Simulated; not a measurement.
# LaS2Rb, a composed functional: a self-consistent calculation at fixed positions

Program: an electronic-structure code (development build), plane waves with its own PAW datasets. The cell is a known structure type with other elements put in, at an estimated volume. It was generated, and needn't be a real material.

## Input

Lengths are in Å, energies in eV and positions fractional. Keys for the starting density, mixing and convergence are left out.

```yaml
crystal:
  lattice:
    - [2.11121, 3.656723, 0.0]
    - [-2.11121, 3.656723, 0.0]
    - [-2.11121, 1.218904, 7.683044]
  atoms:
    - { symbol: La, position: [0.5, 0.0, 0.5] }
    - { symbol: S, position: [0.2327, 0.5346, 0.6981] }
    - { symbol: S, position: [0.7673, 0.4654, 0.3019] }
    - { symbol: Rb, position: [0.0, 0.0, 0.0] }
kpoints:
  mp_grid: { grid: [3, 3, 1], shift: [0, 0, 0] }
magnetization:
  spin_polarized: false
scf:
  occupations: { method: gaussian, width: 0.0317 }
hamiltonian:
  pseudopotentials: { kind: paw }
  xc: { preset: r2scan0, exx: 0.236 }
basis:
  ecutwfc: 500
```

## Result

The hybrid ran on the mesh above. Its free energy and density were then corrected to a 5×5×3 mesh, by adding the change that an r2SCAN run showed between the two meshes.

- Free energy: -11362.4596 eV per cell, -2840.6149 eV per atom (its zero depends on the PAW datasets)
- Valence electrons: 32
- k-points at the start of the run: 4
- Spin: not polarised

Electrons near each atom are the smooth valence density's integral over a sphere (radii in Å: La 1.40, S 1.32, Rb 1.40). The spheres may overlap, only waves up to 11 Å⁻¹ are summed, and the values aren't ionic charges.

| Atom | Electrons |
|---|---|
| La 1 | 8.12 |
| S 2 | 5.42 |
| S 3 | 5.42 |
| Rb 4 | 7.48 |

Long-wave Fourier components of the smooth valence density, as its integral over the cell times exp(-iG·r), in electrons:

| h k l | d, Å | Re | Im |
|---|---|---|---|
| 0 0 1 | 7.683 | -4.85 | 0.00 |
| 0 0 2 | 3.841 | 4.91 | 0.00 |
| 0 1 1 | 3.612 | 0.77 | 0.00 |
| 1 1 0 | 3.612 | 0.77 | 0.00 |
| 1 0 0 | 3.612 | 0.77 | 0.00 |
| 0 1 0 | 3.486 | 3.25 | 0.00 |
| 1 0 -1 | 3.486 | 3.25 | 0.00 |
| 1 1 1 | 3.486 | 3.25 | 0.00 |
| 0 1 2 | 3.087 | 13.7 | 0.00 |
| 1 0 1 | 3.087 | 13.7 | 0.00 |
| 1 1 -1 | 3.087 | 13.7 | 0.00 |
| 0 1 -1 | 2.865 | 2.83 | 0.00 |
| 1 0 -2 | 2.865 | 2.83 | 0.00 |
| 1 1 2 | 2.865 | 2.83 | 0.00 |

This state isn't known to be the ground state.
